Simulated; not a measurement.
# Se4Au4In, PBE: a self-consistent calculation at fixed positions

Program: an electronic-structure code (development build), plane waves with its own PAW datasets. The cell is a crystal's, with a point defect. It was generated, and needn't be a real material.

## Input

Lengths are in Å, energies in eV and positions fractional. Keys for the starting density, mixing and convergence are left out.

```yaml
crystal:
  lattice:
    - [-0.079676, 3.612054, -0.028079]
    - [6.321144, -1.937762, 0.106132]
    - [1.851264, 0.021063, -8.348753]
  atoms:
    - { symbol: Se, position: [0.330385, 0.655809, 0.312478] }
    - { symbol: Se, position: [0.67204, 0.343293, 0.690191] }
    - { symbol: Se, position: [0.401998, 0.782131, 0.731528] }
    - { symbol: Se, position: [0.601135, 0.211607, 0.272713] }
    - { symbol: Au, position: [0.358528, 0.713603, 0.018856] }
    - { symbol: Au, position: [0.644848, 0.285973, 0.982467] }
    - { symbol: Au, position: [0.038637, 0.067672, 0.697629] }
    - { symbol: Au, position: [0.971131, 0.934941, 0.297618] }
    - { symbol: In, position: [0.310992, 0.31394, 0.44766] }
kpoints:
  mp_grid: { grid: [5, 3, 2], shift: [0.0, 0.5, 0.0] }
magnetization:
  spin_polarized: false
scf:
  occupations: { method: fermi_dirac, width: 0.1322 }
hamiltonian:
  pseudopotentials: { kind: paw }
  xc: pbe
total_charge: -2
basis:
  ecutwfc: 420
```

## Result

- Free energy: -80038.8281 eV per cell, -8893.2031 eV per atom (its zero depends on the PAW datasets)
- Energy extrapolated to zero smearing: -80038.7344 eV per cell
- Valence electrons: 155
- k-points at the start of the run: 16
- Spin: not polarised

Electrons near each atom are the smooth valence density's integral over a sphere (radii in Å: Se 1.40, Au 1.40, In 1.40). The spheres may overlap, only waves up to 11 Å⁻¹ are summed, and the values aren't ionic charges.

| Atom | Electrons |
|---|---|
| Se 1 | 15.58 |
| Se 2 | 15.49 |
| Se 3 | 15.31 |
| Se 4 | 15.83 |
| Au 5 | 17.98 |
| Au 6 | 18.00 |
| Au 7 | 18.31 |
| Au 8 | 18.20 |
| In 9 | 12.42 |

Long-wave Fourier components of the smooth valence density, as its integral over the cell times exp(-iG·r), in electrons:

| h k l | d, Å | Re | Im |
|---|---|---|---|
| 0 0 1 | 8.374 | -2.13 | -3.97 |
| 0 1 0 | 6.147 | 9.04 | -10.4 |
| 0 1 1 | 5.517 | -0.08 | 10.4 |
| 0 1 -1 | 4.537 | -13.9 | 8.44 |
| 0 0 2 | 4.187 | -31.0 | 5.82 |
| 0 1 2 | 3.841 | -28.5 | -9.34 |
| 1 -1 0 | 3.506 | -11.0 | 0.38 |
| 1 0 0 | 3.422 | -24.2 | -8.09 |
| 1 -1 -1 | 3.286 | -25.8 | 2.50 |
| 1 0 1 | 3.248 | -18.7 | 8.17 |
| 1 -1 1 | 3.185 | -22.9 | -2.29 |
| 0 1 -2 | 3.175 | -18.3 | -3.60 |
| 0 2 1 | 3.095 | -26.4 | -3.62 |
| 1 0 -1 | 3.093 | -8.29 | 6.48 |

This state isn't known to be the ground state.
